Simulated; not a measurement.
# La2B4C4, PBE: a self-consistent calculation at fixed positions

Program: an electronic-structure code (development build), plane waves with its own PAW datasets. The cell is strained, with displaced atoms. It was generated, and needn't be a real material.

## Input

Lengths are in Å, energies in eV and positions fractional. Keys for the starting density, mixing and convergence are left out.

```yaml
crystal:
  lattice:
    - [5.508382, -0.052967, 0.004514]
    - [-0.052967, 5.351768, 0.077935]
    - [0.003308, 0.057113, 3.932515]
  atoms:
    - { symbol: La, position: [0.991025, 0.984111, 0.015789] }
    - { symbol: La, position: [0.502206, 0.48483, 0.0256] }
    - { symbol: B, position: [0.351022, 0.857148, 0.492544] }
    - { symbol: B, position: [0.142964, 0.358504, 0.481258] }
    - { symbol: B, position: [0.622912, 0.147643, 0.515762] }
    - { symbol: B, position: [0.86856, 0.64511, 0.490836] }
    - { symbol: C, position: [0.153004, 0.658728, 0.492965] }
    - { symbol: C, position: [0.338229, 0.179588, 0.521968] }
    - { symbol: C, position: [0.809847, 0.355073, 0.510189] }
    - { symbol: C, position: [0.677249, 0.819012, 0.503542] }
kpoints:
  mp_grid: { grid: [3, 4, 5], shift: [0.5, 0.5, 0.5] }
magnetization:
  spin_polarized: false
scf:
  occupations: { method: fermi_dirac, width: 0.0674 }
  lower_state_search: "off"
hamiltonian:
  pseudopotentials: { kind: paw }
  xc: pbe
basis:
  ecutwfc: 420
```

## Result

- Free energy: -14130.3802 eV per cell, -1413.0380 eV per atom (its zero depends on the PAW datasets)
- Energy extrapolated to zero smearing: -14130.3678 eV per cell
- Valence electrons: 50
- k-points at the start of the run: 30
- Spin: not polarised

Electrons near each atom are the smooth valence density's integral over a sphere (radii in Å: La 1.40, B 1.15, C 1.06). The spheres may overlap, only waves up to 11 Å⁻¹ are summed, and the values aren't ionic charges.

| Atom | Electrons |
|---|---|
| La 1 | 8.31 |
| La 2 | 8.35 |
| B 3 | 3.39 |
| B 4 | 3.64 |
| B 5 | 3.67 |
| B 6 | 4.13 |
| C 7 | 4.34 |
| C 8 | 4.30 |
| C 9 | 4.19 |
| C 10 | 4.16 |

Long-wave Fourier components of the smooth valence density, as its integral over the cell times exp(-iG·r), in electrons:

| h k l | d, Å | Re | Im |
|---|---|---|---|
| 1 0 0 | 5.508 | -0.14 | 0.76 |
| 0 1 0 | 5.349 | -1.15 | 0.20 |
| 0 0 1 | 3.931 | -7.90 | -1.26 |
| 1 -1 0 | 3.875 | 6.26 | -2.42 |
| 1 1 0 | 3.800 | 5.05 | 2.05 |
| 0 1 1 | 3.213 | 1.48 | 0.48 |
| 1 0 1 | 3.203 | -0.15 | -0.10 |
| 1 0 -1 | 3.197 | 0.24 | 0.26 |
| 0 1 -1 | 3.125 | 0.30 | -0.76 |
| 1 -1 -1 | 2.787 | 10.3 | 1.47 |
| 1 1 1 | 2.763 | 11.3 | -0.73 |
| 2 0 0 | 2.754 | 1.20 | -0.08 |
| 1 -1 1 | 2.733 | 10.5 | -0.21 |
| 1 1 -1 | 2.703 | 10.5 | 1.20 |

This state isn't known to be the ground state.
